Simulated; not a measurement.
# Sc3OsC4, a composed functional: a self-consistent calculation at fixed positions

Program: an electronic-structure code (development build), plane waves with its own PAW datasets. The cell is strained, with displaced atoms. It was generated, and needn't be a real material.

## Input

Lengths are in Å, energies in eV and positions fractional. Keys for the starting density, mixing and convergence are left out.

```yaml
crystal:
  lattice:
    - [0.078046, 4.463648, -0.258134]
    - [3.387806, 0.057969, 0.009646]
    - [1.715014, 2.616857, -6.652237]
  atoms:
    - { symbol: Sc, position: [0.490529, 0.992167, 0.000317] }
    - { symbol: Sc, position: [0.18817, 0.196946, 0.621983] }
    - { symbol: Sc, position: [0.804692, 0.815534, 0.386023] }
    - { symbol: Os, position: [0.995555, 0.49613, 0.001748] }
    - { symbol: C, position: [0.533571, 0.37378, 0.258879] }
    - { symbol: C, position: [0.214681, 0.378263, 0.254041] }
    - { symbol: C, position: [0.463129, 0.628283, 0.743875] }
    - { symbol: C, position: [0.786256, 0.63183, 0.742775] }
kpoints:
  mp_grid: { grid: [5, 6, 3], shift: [0.5, 0.5, 0.5] }
magnetization:
  spin_polarized: false
scf:
  occupations: { method: fermi_dirac }
  lower_state_search: "off"
hamiltonian:
  pseudopotentials: { kind: paw }
  xc: { exchange: r2scan, correlation: pbe }
basis:
  ecutwfc: 500
```

## Result

- Free energy: -18827.8845 eV per cell, -2353.4856 eV per atom (its zero depends on the PAW datasets)
- Energy extrapolated to zero smearing: -18827.8443 eV per cell
- Valence electrons: 65
- k-points at the start of the run: 45
- Spin: not polarised

Electrons near each atom are the smooth valence density's integral over a sphere (radii in Å: Sc 1.40, Os 1.40, C 1.06). The spheres may overlap, only waves up to 11 Å⁻¹ are summed, and the values aren't ionic charges.

| Atom | Electrons |
|---|---|
| Sc 1 | 9.83 |
| Sc 2 | 9.69 |
| Sc 3 | 9.68 |
| Os 4 | 15.03 |
| C 5 | 4.14 |
| C 6 | 4.10 |
| C 7 | 4.14 |
| C 8 | 4.10 |

Long-wave Fourier components of the smooth valence density, as its integral over the cell times exp(-iG·r), in electrons:

| h k l | d, Å | Re | Im |
|---|---|---|---|
| 0 0 1 | 6.496 | 8.98 | 0.18 |
| 1 0 1 | 4.354 | 5.50 | -0.33 |
| 1 0 0 | 4.065 | 5.03 | -0.09 |
| 1 0 2 | 3.291 | -5.04 | -0.02 |
| 0 1 0 | 3.284 | -5.37 | 0.04 |
| 0 1 1 | 3.270 | -5.28 | 0.01 |
| 0 0 2 | 3.248 | 7.62 | -0.32 |
| 1 0 -1 | 2.940 | -4.76 | -0.64 |
| 1 1 1 | 2.740 | 2.19 | -1.53 |
| 0 1 -1 | 2.679 | -6.13 | 0.04 |
| 0 1 2 | 2.657 | -5.95 | 1.04 |
| 1 -1 0 | 2.648 | 2.11 | 0.72 |
| 1 1 2 | 2.583 | -21.5 | -0.27 |
| 1 -1 1 | 2.518 | -20.8 | -0.16 |

This state isn't known to be the ground state.
